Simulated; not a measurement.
# Sm2Co2GeC, r2SCAN: a self-consistent calculation at fixed positions

Program: an electronic-structure code (development build), plane waves with its own PAW datasets. The cell is a known structure type with other elements put in, at an estimated volume. It was generated, and needn't be a real material.

## Input

Lengths are in Å, energies in eV and positions fractional. Keys for the starting density, mixing and convergence are left out.

```yaml
crystal:
  lattice:
    - [-1.974615, 3.024963, 4.419305]
    - [3.94923, 0.0, 0.0]
    - [1.974615, 3.024963, -4.419305]
  atoms:
    - { symbol: Sm, position: [0.30941, 0.80941, 0.69059] }
    - { symbol: Sm, position: [0.69059, 0.19059, 0.30941] }
    - { symbol: Co, position: [0.7949, 0.5, 0.7949] }
    - { symbol: Co, position: [0.2051, 0.5, 0.2051] }
    - { symbol: Ge, position: [0.0, 0.0, 0.0] }
    - { symbol: C, position: [0.5, 0.5, 0.5] }
kpoints:
  mp_grid: { grid: [4, 5, 4], shift: [0.5, 0.0, 0.5] }
magnetization:
  spin_polarized: false
scf:
  occupations: { method: fermi_dirac }
  lower_state_search: standard
hamiltonian:
  pseudopotentials: { kind: paw }
  xc: r2scan
basis:
  ecutwfc: 500
```

## Result

- Free energy: -31326.4535 eV per cell, -5221.0756 eV per atom (its zero depends on the PAW datasets)
- Energy extrapolated to zero smearing: -31326.2771 eV per cell
- Valence electrons: 84
- k-points at the start of the run: 26
- Spin: not polarised

Electrons near each atom are the smooth valence density's integral over a sphere (radii in Å: Sm 1.40, Co 1.39, Ge 1.40, C 1.06). The spheres may overlap, only waves up to 11 Å⁻¹ are summed, and the values aren't ionic charges.

| Atom | Electrons |
|---|---|
| Sm 1 | 13.72 |
| Sm 2 | 13.72 |
| Co 3 | 17.34 |
| Co 4 | 17.34 |
| Ge 5 | 13.28 |
| C 6 | 4.00 |

Long-wave Fourier components of the smooth valence density, as its integral over the cell times exp(-iG·r), in electrons:

| h k l | d, Å | Re | Im |
|---|---|---|---|
| 0 0 1 | 4.992 | 8.10 | 0.00 |
| 1 0 0 | 4.992 | 8.10 | 0.00 |
| 1 0 -1 | 4.419 | 27.3 | 0.00 |
| 0 1 0 | 3.606 | -12.3 | 0.00 |
| 1 -1 -1 | 3.606 | -12.3 | 0.00 |
| 0 1 1 | 3.307 | -13.5 | 0.00 |
| 1 -1 0 | 3.307 | -13.5 | 0.00 |
| 1 0 1 | 3.025 | 8.18 | 0.00 |
| 1 0 -2 | 2.649 | 27.1 | 0.00 |
| 2 0 -1 | 2.649 | 27.1 | 0.00 |
| 0 1 -1 | 2.648 | 15.7 | 0.00 |
| 1 1 0 | 2.648 | 15.7 | 0.00 |
| 1 -1 -2 | 2.648 | 15.7 | 0.00 |
| 2 -1 -1 | 2.648 | 15.7 | 0.00 |

This state isn't known to be the ground state.
